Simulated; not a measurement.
# Cl6Rb2Zr, r2SCAN: a self-consistent calculation at fixed positions

Program: an electronic-structure code (development build), plane waves with its own PAW datasets. The cell is a known structure type with other elements put in, at an estimated volume. It was generated, and needn't be a real material.

## Input

Lengths are in Å, energies in eV and positions fractional. Keys for the starting density, mixing and convergence are left out.

```yaml
crystal:
  lattice:
    - [7.231355, 0.0, 0.0]
    - [-3.615678, 6.262542, 0.0]
    - [0.0, 0.0, 5.658301]
  atoms:
    - { symbol: Cl, position: [0.167, 0.833, 0.206] }
    - { symbol: Cl, position: [0.167, 0.334, 0.206] }
    - { symbol: Cl, position: [0.666, 0.833, 0.206] }
    - { symbol: Cl, position: [0.833, 0.167, 0.794] }
    - { symbol: Cl, position: [0.334, 0.167, 0.794] }
    - { symbol: Cl, position: [0.833, 0.666, 0.794] }
    - { symbol: Rb, position: [0.3333, 0.6667, 0.691] }
    - { symbol: Rb, position: [0.6667, 0.3333, 0.309] }
    - { symbol: Zr, position: [0.0, 0.0, 0.0] }
kpoints:
  mp_grid: { grid: [3, 3, 3], shift: [0.0, 0.0, 0.0] }
magnetization:
  spin_polarized: false
scf:
  occupations: { method: fermi_dirac }
  lower_state_search: "off"
hamiltonian:
  pseudopotentials: { kind: paw }
  xc: r2scan
basis:
  ecutwfc: 500
```

## Result

- Free energy: -17271.7888 eV per cell, -1919.0876 eV per atom (its zero depends on the PAW datasets)
- Energy extrapolated to zero smearing: -17271.7888 eV per cell
- Valence electrons: 72
- k-points at the start of the run: 10
- Spin: not polarised

Electrons near each atom are the smooth valence density's integral over a sphere (radii in Å: Cl 1.28, Rb 1.40, Zr 1.40). The spheres may overlap, only waves up to 11 Å⁻¹ are summed, and the values aren't ionic charges.

| Atom | Electrons |
|---|---|
| Cl 1 | 6.31 |
| Cl 2 | 6.31 |
| Cl 3 | 6.31 |
| Cl 4 | 6.31 |
| Cl 5 | 6.31 |
| Cl 6 | 6.31 |
| Rb 7 | 7.44 |
| Rb 8 | 7.44 |
| Zr 9 | 10.17 |

Long-wave Fourier components of the smooth valence density, as the integral over the cell of the density times exp(-iG·r), in electrons:

| h k l | d, Å | Re | Im |
|---|---|---|---|
| 0 1 0 | 6.263 | 8.50 | 0.00 |
| 1 0 0 | 6.263 | 8.50 | 0.00 |
| 1 -1 0 | 6.263 | 8.49 | 0.00 |
| 0 0 1 | 5.658 | 13.9 | 0.00 |
| 0 1 1 | 4.198 | 10.2 | 0.00 |
| 0 1 -1 | 4.198 | 12.2 | 0.00 |
| 1 0 1 | 4.198 | 12.2 | 0.00 |
| 1 0 -1 | 4.198 | 10.2 | 0.00 |
| 1 -1 1 | 4.198 | 10.2 | 0.00 |
| 1 -1 -1 | 4.198 | 12.2 | 0.00 |
| 1 1 0 | 3.616 | 8.24 | 0.00 |
| 1 -2 0 | 3.616 | 8.24 | 0.00 |
| 2 -1 0 | 3.616 | 8.24 | 0.00 |
| 0 2 0 | 3.131 | -9.65 | 0.00 |

This state isn't known to be the ground state.
